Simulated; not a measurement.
# Li4Zn2Sn2S8, r2SCAN: a self-consistent calculation at fixed positions

Program: an electronic-structure code (development build), plane waves with its own PAW datasets. The cell is a known structure type with other elements put in, at an estimated volume. It was generated, and needn't be a real material.

## Input

Lengths are in Å, energies in eV and positions fractional. Keys for the starting density, mixing and convergence are left out.

```yaml
crystal:
  lattice:
    - [6.49307, 0.0, 0.0]
    - [0.0, 6.82866, 0.0]
    - [-0.007052, 0.0, 8.084672]
  atoms:
    - { symbol: Li, position: [0.375, 0.159, 0.358] }
    - { symbol: Li, position: [0.875, 0.841, 0.858] }
    - { symbol: Li, position: [0.371, 0.6693, 0.092] }
    - { symbol: Li, position: [0.871, 0.3307, 0.592] }
    - { symbol: Zn, position: [0.36664, 0.67509, 0.61002] }
    - { symbol: Zn, position: [0.86664, 0.32491, 0.11002] }
    - { symbol: Sn, position: [0.86643, 0.82667, 0.35889] }
    - { symbol: Sn, position: [0.36643, 0.17333, 0.85889] }
    - { symbol: S, position: [0.48956, 0.8181, 0.36109] }
    - { symbol: S, position: [0.98956, 0.1819, 0.86109] }
    - { symbol: S, position: [0.48933, 0.343, 0.61073] }
    - { symbol: S, position: [0.98933, 0.657, 0.11073] }
    - { symbol: S, position: [0.48955, 0.83501, 0.8544] }
    - { symbol: S, position: [0.98955, 0.16499, 0.3544] }
    - { symbol: S, position: [0.997, 0.67102, 0.60871] }
    - { symbol: S, position: [0.497, 0.32898, 0.10871] }
kpoints:
  mp_grid: { grid: [3, 3, 3], shift: [0.0, 0.0, 0.0] }
magnetization:
  spin_polarized: false
scf:
  occupations: { method: fermi_dirac }
  lower_state_search: "off"
hamiltonian:
  pseudopotentials: { kind: paw }
  xc: r2scan
basis:
  ecutwfc: 500
```

## Result

- Free energy: -26812.3142 eV per cell, -1675.7696 eV per atom (its zero depends on the PAW datasets)
- Energy extrapolated to zero smearing: -26812.3142 eV per cell
- Valence electrons: 112
- k-points at the start of the run: 10
- Spin: not polarised

Electrons near each atom are the smooth valence density's integral over a sphere (radii in Å: Li 1.40, Zn 1.40, Sn 1.40, S 1.32). The spheres may overlap, only waves up to 11 Å⁻¹ are summed, and the values aren't ionic charges.

| Atom | Electrons |
|---|---|
| Li 1 | 2.75 |
| Li 2 | 2.75 |
| Li 3 | 2.81 |
| Li 4 | 2.81 |
| Zn 5 | 11.26 |
| Zn 6 | 11.26 |
| Sn 7 | 12.25 |
| Sn 8 | 12.25 |
| S 9 | 5.37 |
| S 10 | 5.37 |
| S 11 | 5.36 |
| S 12 | 5.36 |
| S 13 | 5.37 |
| S 14 | 5.37 |
| S 15 | 5.37 |
| S 16 | 5.37 |

Long-wave Fourier components of the smooth valence density, as its integral over the cell times exp(-iG·r), in electrons:

| h k l | d, Å | Re | Im |
|---|---|---|---|
| 0 1 0 | 6.829 | 0.55 | 0.00 |
| 0 1 1 | 5.217 | 2.66 | -21.6 |
| 0 1 -1 | 5.217 | -2.66 | -21.6 |
| 1 0 -1 | 5.065 | -17.4 | 17.1 |
| 1 0 1 | 5.060 | 19.1 | -15.1 |
| 1 1 0 | 4.705 | -0.21 | 0.09 |
| 1 -1 0 | 4.705 | 0.21 | -0.09 |
| 1 1 -1 | 4.068 | -7.51 | -6.49 |
| 1 -1 -1 | 4.068 | -7.51 | -6.49 |
| 1 1 1 | 4.066 | -6.15 | -8.04 |
| 1 -1 1 | 4.066 | -6.15 | -8.04 |
| 0 0 2 | 4.042 | 0.08 | 0.58 |
| 0 1 2 | 3.478 | -7.07 | 32.8 |
| 0 1 -2 | 3.478 | -7.07 | -32.8 |

This state isn't known to be the ground state.
